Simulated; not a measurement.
# In3Rh3Dy3, PBEsol: a self-consistent calculation at fixed positions

Program: an electronic-structure code (development build), plane waves with its own PAW datasets. The cell is a slab in vacuum. It was generated, and needn't be a real material.

## Input

Lengths are in Å, energies in eV and positions fractional. Keys for the starting density, mixing and convergence are left out.

```yaml
crystal:
  lattice:
    - [7.503778, 0.0, 0.0]
    - [-0.03562, 3.898286, 0.0]
    - [0.0, 0.0, 22.11497221]
  atoms:
    - { symbol: In, position: [0.162657, 0.911585, 0.45971818] }
    - { symbol: In, position: [0.830306, 0.053661, 0.39016346] }
    - { symbol: In, position: [0.68598, 0.010735, 0.61564501] }
    - { symbol: Rh, position: [0.035245, 0.488087, 0.38496459] }
    - { symbol: Rh, position: [0.04539, 0.007024, 0.5902469] }
    - { symbol: Rh, position: [0.554312, 0.960154, 0.49091062] }
    - { symbol: Dy, position: [0.349977, 0.482517, 0.57516091] }
    - { symbol: Dy, position: [0.472729, 0.472443, 0.38435499] }
    - { symbol: Dy, position: [0.84338, 0.459968, 0.52084694] }
kpoints:
  mp_grid: { grid: [3, 5, 1], shift: [0.5, 0.5, 0.0] }
magnetization:
  spin_polarized: false
scf:
  occupations: { method: fermi_dirac, width: 0.015 }
  lower_state_search: "off"
hamiltonian:
  pseudopotentials: { kind: paw }
  xc: pbesol
efield:
  axis: 3
  dipole_correction: true
  amplitude: 0.124
basis:
  ecutwfc: 420
```

## Result

- Free energy: -67069.0691 eV per cell, -7452.1188 eV per atom (its zero depends on the PAW datasets)
- Energy extrapolated to zero smearing: -67068.9794 eV per cell
- Valence electrons: 150
- k-points at the start of the run: 8
- Spin: not polarised

Electrons near each atom are the smooth valence density's integral over a sphere (radii in Å: In 1.40, Rh 1.40, Dy 1.40). The spheres may overlap, only waves up to 11 Å⁻¹ are summed, and the values aren't ionic charges.

| Atom | Electrons |
|---|---|
| In 1 | 11.55 |
| In 2 | 11.77 |
| In 3 | 11.47 |
| Rh 4 | 16.38 |
| Rh 5 | 16.10 |
| Rh 6 | 16.11 |
| Dy 7 | 17.85 |
| Dy 8 | 17.83 |
| Dy 9 | 17.95 |

Long-wave Fourier components of the smooth valence density, as the integral over the cell of the density times exp(-iG·r), in electrons:

| h k l | d, Å | Re | Im |
|---|---|---|---|
| 0 0 1 | 22.115 | -128 | -7.49 |
| 0 0 2 | 11.057 | 72.0 | 7.74 |
| 1 0 0 | 7.503 | 4.50 | 5.88 |
| 0 0 3 | 7.372 | -10.2 | 1.12 |
| 1 0 1 | 7.106 | -3.48 | -5.93 |
| 1 0 -1 | 7.106 | -3.34 | -3.73 |
| 1 0 2 | 6.209 | -0.08 | 4.01 |
| 1 0 -2 | 6.209 | 1.16 | 1.82 |
| 0 0 4 | 5.529 | -31.2 | -14.3 |
| 1 0 3 | 5.258 | 4.93 | -2.63 |
| 1 0 -3 | 5.258 | 1.30 | -3.01 |
| 1 0 4 | 4.451 | -8.47 | 4.42 |
| 1 0 -4 | 4.451 | -4.28 | 8.36 |
| 0 0 5 | 4.423 | 39.9 | 23.6 |

This state isn't known to be the ground state. Spin polarisation was switched off, and a magnetic state may lie much lower.
